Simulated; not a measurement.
# Ga4Sr4Ca4, r2SCAN: a self-consistent calculation at fixed positions

Program: an electronic-structure code (development build), plane waves with its own PAW datasets. The cell is a known structure type with other elements put in, at an estimated volume, with no exact symmetry. It was generated, and needn't be a real material.

## Input

Lengths are in Å, energies in eV and positions fractional. Keys for the starting density, mixing and convergence are left out.

```yaml
crystal:
  lattice:
    - [8.34482584, 0.00565405, 0.00517455]
    - [0.00344734, 5.08125839, 0.0042418]
    - [0.00585291, 0.00786681, 9.41970659]
  atoms:
    - { symbol: Ga, position: [0.270256, 0.244733, 0.41868] }
    - { symbol: Ga, position: [0.214312, 0.737675, 0.908636] }
    - { symbol: Ga, position: [0.751861, 0.281645, 0.117712] }
    - { symbol: Ga, position: [0.743804, 0.797854, 0.602507] }
    - { symbol: Sr, position: [0.024076, 0.232859, 0.691441] }
    - { symbol: Sr, position: [0.469409, 0.782921, 0.176529] }
    - { symbol: Sr, position: [0.504182, 0.261373, 0.818506] }
    - { symbol: Sr, position: [0.965103, 0.751162, 0.340927] }
    - { symbol: Ca, position: [0.155413, 0.244341, 0.086668] }
    - { symbol: Ca, position: [0.375495, 0.794703, 0.576925] }
    - { symbol: Ca, position: [0.681088, 0.228066, 0.452028] }
    - { symbol: Ca, position: [0.875053, 0.732022, 0.908183] }
kpoints:
  mp_grid: { grid: [2, 4, 2], shift: [0.5, 0.5, 0.0] }
magnetization:
  spin_polarized: false
scf:
  occupations: { method: fermi_dirac }
  lower_state_search: "off"
hamiltonian:
  pseudopotentials: { kind: paw }
  xc: r2scan
basis:
  ecutwfc: 500
```

## Result

- Free energy: -36671.4500 eV per cell, -3055.9542 eV per atom (its zero depends on the PAW datasets)
- Energy extrapolated to zero smearing: -36671.2045 eV per cell
- Valence electrons: 132
- k-points at the start of the run: 8
- Spin: not polarised

Electrons near each atom are the smooth valence density's integral over a sphere (radii in Å: Ga 1.40, Sr 1.40, Ca 1.40). The spheres may overlap, only waves up to 11 Å⁻¹ are summed, and the values aren't ionic charges.

| Atom | Electrons |
|---|---|
| Ga 1 | 11.88 |
| Ga 2 | 11.97 |
| Ga 3 | 11.83 |
| Ga 4 | 12.05 |
| Sr 5 | 8.02 |
| Sr 6 | 7.97 |
| Sr 7 | 7.98 |
| Sr 8 | 8.01 |
| Ca 9 | 8.40 |
| Ca 10 | 8.42 |
| Ca 11 | 8.47 |
| Ca 12 | 8.41 |

Long-wave Fourier components of the smooth valence density, as its integral over the cell times exp(-iG·r), in electrons:

| h k l | d, Å | Re | Im |
|---|---|---|---|
| 0 0 1 | 9.420 | -2.89 | 2.54 |
| 1 0 0 | 8.345 | 1.96 | 0.28 |
| 1 0 1 | 6.250 | 8.41 | -2.87 |
| 1 0 -1 | 6.242 | 7.22 | -5.82 |
| 0 1 0 | 5.081 | 5.05 | -0.61 |
| 0 0 2 | 4.710 | 14.9 | -2.44 |
| 0 1 1 | 4.475 | -22.8 | 3.72 |
| 0 1 -1 | 4.469 | 6.03 | 0.07 |
| 1 1 0 | 4.343 | -3.36 | 2.52 |
| 1 -1 0 | 4.337 | -2.13 | -2.66 |
| 2 0 0 | 4.172 | -24.7 | 2.36 |
| 1 0 2 | 4.104 | 18.6 | 2.92 |
| 1 0 -2 | 4.099 | -19.8 | -9.63 |
| 1 1 1 | 3.947 | 11.6 | -2.63 |

This state isn't known to be the ground state.
